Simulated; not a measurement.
# FeInF5, r2SCAN: a self-consistent calculation at fixed positions

Program: an electronic-structure code (development build), plane waves with its own PAW datasets. The cell is a known structure type with other elements put in, at an estimated volume. It was generated, and needn't be a real material.

## Input

Lengths are in Å, energies in eV and positions fractional. Keys for the starting density, mixing and convergence are left out.

```yaml
crystal:
  lattice:
    - [0.0, 0.0, 3.672851]
    - [3.834998, -3.202156, 1.836426]
    - [3.834998, 3.202156, -1.836426]
  atoms:
    - { symbol: Fe, position: [0.0, 0.0, 0.0] }
    - { symbol: In, position: [0.0, 0.5, 0.5] }
    - { symbol: F, position: [0.0, 0.742, 0.742] }
    - { symbol: F, position: [0.0, 0.258, 0.258] }
    - { symbol: F, position: [0.5, 0.5, 0.5] }
    - { symbol: F, position: [0.709, 0.791, 0.209] }
    - { symbol: F, position: [0.291, 0.209, 0.791] }
kpoints:
  mp_grid: { grid: [6, 4, 4], shift: [0.0, 0.0, 0.0] }
magnetization:
  spin_polarized: false
scf:
  occupations: { method: tetrahedron }
  lower_state_search: "off"
hamiltonian:
  pseudopotentials: { kind: paw }
  xc: r2scan
basis:
  ecutwfc: 500
```

## Result

- Free energy: -14144.0711 eV per cell, -2020.5816 eV per atom (its zero depends on the PAW datasets)
- Valence electrons: 64
- k-points at the start of the run: 34
- Spin: not polarised

Electrons near each atom are the smooth valence density's integral over a sphere (radii in Å: Fe 1.40, In 1.40, F 0.96). The spheres may overlap, only waves up to 11 Å⁻¹ are summed, and the values aren't ionic charges.

| Atom | Electrons |
|---|---|
| Fe 1 | 15.14 |
| In 2 | 13.49 |
| F 3 | 6.84 |
| F 4 | 6.84 |
| F 5 | 6.97 |
| F 6 | 6.81 |
| F 7 | 6.81 |

Long-wave Fourier components of the smooth valence density, as its integral over the cell times exp(-iG·r), in electrons:

| h k l | d, Å | Re | Im |
|---|---|---|---|
| 0 1 0 | 4.916 | -0.26 | 0.00 |
| 0 0 1 | 4.916 | -0.26 | 0.00 |
| 0 1 1 | 3.835 | 27.4 | 0.00 |
| 1 0 -1 | 3.313 | -2.58 | 0.00 |
| 1 1 0 | 3.313 | -2.58 | 0.00 |
| 0 1 -1 | 3.202 | 26.8 | 0.00 |
| 1 1 -1 | 3.186 | 22.3 | 0.00 |
| 1 0 0 | 3.186 | 22.3 | 0.00 |
| 0 2 0 | 2.458 | 3.11 | 0.00 |
| 0 0 2 | 2.458 | 3.11 | 0.00 |
| 1 2 0 | 2.451 | -0.66 | 0.00 |
| 1 0 -2 | 2.451 | -0.66 | 0.00 |
| 1 1 1 | 2.451 | -0.66 | 0.00 |
| 1 -1 -1 | 2.451 | -0.66 | 0.00 |

This state isn't known to be the ground state.
